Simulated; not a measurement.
# Cm2Si4, PBE: a self-consistent calculation at fixed positions

Program: an electronic-structure code (development build), plane waves with its own PAW datasets. The cell is strained, with displaced atoms. It was generated, and needn't be a real material.

## Input

Lengths are in Å, energies in eV and positions fractional. Keys for the starting density, mixing and convergence are left out.

```yaml
crystal:
  lattice:
    - [0.061692, 4.017686, -0.006889]
    - [4.050896, 0.061692, -0.028996]
    - [2.106487, 2.051614, -6.985088]
  atoms:
    - { symbol: Cm, position: [0.055328, 0.03363, 0.977621] }
    - { symbol: Cm, position: [0.745488, 0.229333, 0.462631] }
    - { symbol: Si, position: [0.472357, 0.47991, 0.154145] }
    - { symbol: Si, position: [0.152424, 0.746003, 0.647659] }
    - { symbol: Si, position: [0.333734, 0.820881, 0.304307] }
    - { symbol: Si, position: [0.558908, 0.541248, 0.895214] }
kpoints:
  mp_grid: { grid: [5, 5, 3], shift: [0.5, 0.5, 0.0] }
magnetization:
  spin_polarized: false
scf:
  occupations: { method: fermi_dirac }
  lower_state_search: "off"
hamiltonian:
  pseudopotentials: { kind: paw }
  xc: pbe
basis:
  ecutwfc: 420
```

## Result

- Free energy: -34923.3904 eV per cell, -5820.5651 eV per atom (its zero depends on the PAW datasets)
- Energy extrapolated to zero smearing: -34922.8210 eV per cell
- Valence electrons: 52
- k-points at the start of the run: 38
- Spin: not polarised

Electrons near each atom are the smooth valence density's integral over a sphere (radii in Å: Cm 1.40, Si 1.40). The spheres may overlap, only waves up to 11 Å⁻¹ are summed, and the values aren't ionic charges.

| Atom | Electrons |
|---|---|
| Cm 1 | 15.61 |
| Cm 2 | 15.55 |
| Si 3 | 4.36 |
| Si 4 | 3.36 |
| Si 5 | 3.81 |
| Si 6 | 3.96 |

Long-wave Fourier components of the smooth valence density, as its integral over the cell times exp(-iG·r), in electrons:

| h k l | d, Å | Re | Im |
|---|---|---|---|
| 0 0 1 | 6.967 | 1.67 | -2.61 |
| 0 1 1 | 3.903 | 4.55 | 8.64 |
| 0 1 0 | 3.873 | 10.4 | -10.6 |
| 1 0 1 | 3.862 | 11.1 | -9.99 |
| 1 0 0 | 3.856 | 7.38 | 5.07 |
| 0 0 2 | 3.483 | 18.7 | 7.64 |
| 0 1 2 | 3.074 | 15.1 | -8.12 |
| 1 0 2 | 3.043 | 4.46 | 8.07 |
| 1 0 -1 | 3.033 | 5.38 | -14.3 |
| 0 1 -1 | 3.031 | 8.48 | 5.58 |
| 1 1 1 | 2.896 | -0.14 | -7.97 |
| 1 -1 0 | 2.809 | 0.21 | -0.78 |
| 1 1 2 | 2.686 | 15.7 | 2.39 |
| 1 1 0 | 2.663 | 17.7 | -3.53 |

This state isn't known to be the ground state.
